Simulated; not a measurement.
# Bi4FeS7Sb, a composed functional: a self-consistent calculation at fixed positions

Program: an electronic-structure code (development build), plane waves with its own PAW datasets. The cell is a crystal's, with a point defect. It was generated, and needn't be a real material.

## Input

Lengths are in Å, energies in eV and positions fractional. Keys for the starting density, mixing and convergence are left out.

```yaml
crystal:
  lattice:
    - [-0.013742, 4.182803, 0.01701]
    - [6.57709, -2.113501, -0.140932]
    - [3.260596, -0.059256, -12.068157]
  atoms:
    - { symbol: Bi, position: [0.124013, 0.248112, 0.072898] }
    - { symbol: Bi, position: [0.88066, 0.766321, 0.923516] }
    - { symbol: Bi, position: [0.32472, 0.645724, 0.335546] }
    - { symbol: Bi, position: [0.67592, 0.360684, 0.658479] }
    - { symbol: Fe, position: [0.986722, 0.995838, 0.502478] }
    - { symbol: S, position: [0.978191, 0.945476, 0.303842] }
    - { symbol: S, position: [0.034649, 0.061325, 0.693497] }
    - { symbol: S, position: [0.256285, 0.516918, 0.857462] }
    - { symbol: S, position: [0.737075, 0.486913, 0.136314] }
    - { symbol: S, position: [0.350363, 0.694411, 0.551422] }
    - { symbol: S, position: [0.657497, 0.298195, 0.458581] }
    - { symbol: S, position: [0.4968, 0.990933, 0.000809] }
    - { symbol: Sb, position: [0.423519, 0.922397, 0.703893] }
kpoints:
  mp_grid: { grid: [5, 3, 2], shift: [0.5, 0.5, 0.5] }
magnetization:
  spin_polarized: false
scf:
  occupations: { method: fermi_dirac }
  lower_state_search: "off"
hamiltonian:
  pseudopotentials: { kind: paw }
  xc: { exchange: { slater: 0.63, pbe: 0.37 }, correlation: lyp }
basis:
  ecutwfc: 420
```

## Result

- Free energy: -65369.7741 eV per cell, -5028.4442 eV per atom (its zero depends on the PAW datasets)
- Energy extrapolated to zero smearing: -65369.6096 eV per cell
- Valence electrons: 133
- k-points at the start of the run: 15
- Spin: not polarised

Electrons near each atom are the smooth valence density's integral over a sphere (radii in Å: Bi 1.40, Fe 1.40, S 1.32, Sb 1.40). The spheres may overlap, only waves up to 11 Å⁻¹ are summed, and the values aren't ionic charges.

| Atom | Electrons |
|---|---|
| Bi 1 | 12.60 |
| Bi 2 | 12.64 |
| Bi 3 | 12.58 |
| Bi 4 | 12.79 |
| Fe 5 | 15.11 |
| S 6 | 5.12 |
| S 7 | 5.77 |
| S 8 | 5.18 |
| S 9 | 5.11 |
| S 10 | 5.15 |
| S 11 | 5.11 |
| S 12 | 5.14 |
| Sb 13 | 13.55 |

Long-wave Fourier components of the smooth valence density, as its integral over the cell times exp(-iG·r), in electrons:

| h k l | d, Å | Re | Im |
|---|---|---|---|
| 0 0 1 | 12.000 | -11.1 | 14.4 |
| 0 1 1 | 6.367 | -10.3 | 9.55 |
| 0 1 0 | 6.308 | 13.0 | 6.78 |
| 0 0 2 | 6.000 | 11.3 | -8.24 |
| 0 1 2 | 5.123 | -20.2 | -10.2 |
| 0 1 -1 | 5.033 | -9.00 | -11.7 |
| 0 0 3 | 4.000 | 17.2 | -4.89 |
| 1 -1 0 | 3.975 | 7.32 | 1.28 |
| 1 0 0 | 3.965 | 7.58 | -4.27 |
| 0 1 3 | 3.910 | -21.9 | -1.49 |
| 1 -1 -1 | 3.886 | -7.40 | 9.55 |
| 1 0 1 | 3.859 | -3.15 | -8.86 |
| 0 1 -2 | 3.843 | 33.9 | -0.71 |
| 1 0 -1 | 3.678 | 11.9 | 8.07 |

This state isn't known to be the ground state.
